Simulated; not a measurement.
# Au2Cr2O6, PBE with on-site exact exchange: a self-consistent calculation at fixed positions

Program: an electronic-structure code (development build), plane waves with its own PAW datasets. The cell is a known structure type with other elements put in, at an estimated volume. It was generated, and needn't be a real material.

## Input

Lengths are in Å, energies in eV and positions fractional. Keys for the starting density, mixing and convergence are left out.

```yaml
crystal:
  lattice:
    - [-3.61920626, -2.57806882, 2.5868885]
    - [-3.61920626, 2.57806882, -2.5868885]
    - [0.0, 2.57806882, 2.5868885]
  atoms:
    - { symbol: Au, position: [0.0, 0.0, 0.0], spin: 0.0 }
    - { symbol: Au, position: [0.5, 0.5, 0.0], spin: 0.0 }
    - { symbol: Cr, position: [0.00715, 0.49285, 0.5143], spin: 3.0 }
    - { symbol: Cr, position: [0.50715, 0.99285, 0.5143], spin: 3.0 }
    - { symbol: O, position: [0.2445, 0.7555, 0.489], spin: 0.0 }
    - { symbol: O, position: [0.7445, 0.2555, 0.489], spin: 0.0 }
    - { symbol: O, position: [0.246115, 0.253885, 0.50443], spin: 0.0 }
    - { symbol: O, position: [0.746115, 0.753885, 0.50443], spin: 0.0 }
    - { symbol: O, position: [0.002215, 0.497785, 0.99223], spin: 0.0 }
    - { symbol: O, position: [0.502215, 0.997785, 0.99223], spin: 0.0 }
kpoints:
  mp_grid: { grid: [4, 4, 5], shift: [0.0, 0.0, 0.5] }
magnetization:
  spin_polarized: true
scf:
  occupations: { method: cold, width: 0.0575 }
hamiltonian:
  pseudopotentials: { kind: paw }
  xc: pbe
  hubbard:
    projectors: all-electron-ortho-atomic
    sites: [{ species: Cr, l: d, exx: { coeff: 0.16 } }]
total_charge: 1
basis:
  ecutwfc: 420
```

## Result

- Free energy: -36456.8746 eV per cell, -3645.6875 eV per atom (its zero depends on the PAW datasets)
- Energy extrapolated to zero smearing: -36456.8744 eV per cell
- Valence electrons: 101
- k-points at the start of the run: 27
- Spin: collinear
- Total spin moment of the cell: about 1.0 μB

Electrons near each atom are the smooth valence density's integral over a sphere (radii in Å: Au 1.40, Cr 1.40, O 0.95). The spheres may overlap, only waves up to 11 Å⁻¹ are summed, and the values aren't ionic charges. The spin moments are the program's own, from other spheres that don't overlap.

| Atom | Electrons | Spin moment, μB |
|---|---|---|
| Au 1 | 17.46 | -0.37 |
| Au 2 | 17.46 | -0.37 |
| Cr 3 | 15.69 | 1.22 |
| Cr 4 | 15.69 | 1.22 |
| O 5 | 5.71 | -0.20 |
| O 6 | 5.71 | -0.20 |
| O 7 | 5.70 | -0.21 |
| O 8 | 5.70 | -0.21 |
| O 9 | 5.70 | -0.22 |
| O 10 | 5.70 | -0.22 |

Long-wave Fourier components of the smooth valence density, as its integral over the cell times exp(-iG·r), in electrons:

| h k l | d, Å | Re | Im |
|---|---|---|---|
| 0 0 1 | 3.652 | -3.16 | 1.95 |
| 1 -1 0 | 3.652 | -3.15 | 1.95 |
| 1 1 0 | 3.619 | -3.24 | 0.00 |
| 1 -1 1 | 2.587 | 28.5 | -2.27 |
| 1 -1 -1 | 2.578 | 28.8 | 0.00 |
| 0 2 0 | 2.571 | 28.5 | 2.66 |
| 1 1 1 | 2.571 | 28.5 | -2.66 |
| 1 1 -1 | 2.571 | 28.5 | 2.66 |
| 2 0 0 | 2.571 | 28.5 | -2.66 |
| 0 2 -1 | 2.105 | 21.2 | -3.68 |
| 2 0 1 | 2.105 | 21.2 | 3.68 |
| 0 2 1 | 2.100 | 20.9 | 0.00 |
| 2 0 -1 | 2.100 | 20.9 | 0.00 |
| 0 0 2 | 1.826 | 39.3 | -1.13 |

This state isn't known to be the ground state.
